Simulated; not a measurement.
# Eu2Hg, r2SCAN with spin-orbit coupling: a self-consistent calculation at fixed positions

Program: an electronic-structure code (development build), plane waves with its own PAW datasets. The cell is a known structure type with other elements put in, then strained and with its atoms displaced. It was generated, and needn't be a real material.

## Input

Lengths are in Å, energies in eV and positions fractional. Keys for the starting density, mixing and convergence are left out.

```yaml
crystal:
  lattice:
    - [-0.027703, 4.111246, -0.017434]
    - [4.048622, -0.027703, 0.07567]
    - [1.873622, 2.073298, -7.12321]
  atoms:
    - { symbol: Eu, position: [0.333974, 0.34421, 0.294223], spin: 7, spin_axis: [-0.47259, 0.41659, 0.77661] }
    - { symbol: Eu, position: [0.686956, 0.646559, 0.726594], spin: 7, spin_axis: [-0.47259, 0.41659, 0.77661] }
    - { symbol: Hg, position: [0.998175, 0.027332, 0.014697] }
kpoints:
  mp_grid: { grid: [5, 5, 3], shift: [0.0, 0.0, 0.5] }
magnetization:
  noncollinear: true
  spin_orbit: true
scf:
  occupations: { method: fermi_dirac, width: 0.0321 }
hamiltonian:
  pseudopotentials: { kind: paw_fr }
  xc: r2scan
basis:
  ecutwfc: 500
```

## Result

- Free energy: -31328.1249 eV per cell, -10442.7083 eV per atom (its zero depends on the PAW datasets)
- Energy extrapolated to zero smearing: -31328.1192 eV per cell
- Valence electrons: 54
- k-points at the start of the run: 75
- Spin: spinor wavefunctions
- Total spin moment of the cell: about (-6.9, 6.1, 11.4) μB

Electrons near each atom are the smooth valence density's integral over a sphere (radii in Å: Eu 1.40, Hg 1.40). The spheres may overlap, only waves up to 11 Å⁻¹ are summed, and the values aren't ionic charges. The spin moments are the program's own, under a smooth weight round each atom that overlaps its neighbours', so an atom can show some of a neighbour's spin and they needn't add up to the total.

| Atom | Electrons | Spin moment (x, y, z), μB |
|---|---|---|
| Eu 1 | 14.73 | -3.09, 2.73, 5.08 |
| Eu 2 | 14.72 | -3.10, 2.73, 5.09 |
| Hg 3 | 18.58 | 0.00, 0.00, 0.00 |

Long-wave Fourier components of the smooth valence density, as its integral over the cell times exp(-iG·r), in electrons:

| h k l | d, Å | Re | Im |
|---|---|---|---|
| 0 0 1 | 7.148 | 11.9 | -1.28 |
| 1 0 1 | 3.959 | -3.21 | 1.19 |
| 1 0 0 | 3.942 | 4.62 | 0.87 |
| 0 1 0 | 3.932 | 1.18 | -2.99 |
| 0 1 1 | 3.855 | -1.22 | -3.34 |
| 0 0 2 | 3.574 | -6.04 | 0.02 |
| 0 1 -1 | 3.143 | 31.3 | 0.71 |
| 1 0 2 | 3.126 | 28.0 | -5.27 |
| 1 0 -1 | 3.100 | 32.1 | 1.33 |
| 0 1 2 | 3.029 | 28.6 | -6.12 |
| 1 -1 0 | 2.903 | 30.6 | 0.44 |
| 1 1 1 | 2.865 | 29.6 | -4.84 |
| 1 -1 1 | 2.721 | 10.3 | 1.20 |
| 1 1 0 | 2.679 | 2.71 | -1.48 |

This state isn't known to be the ground state.
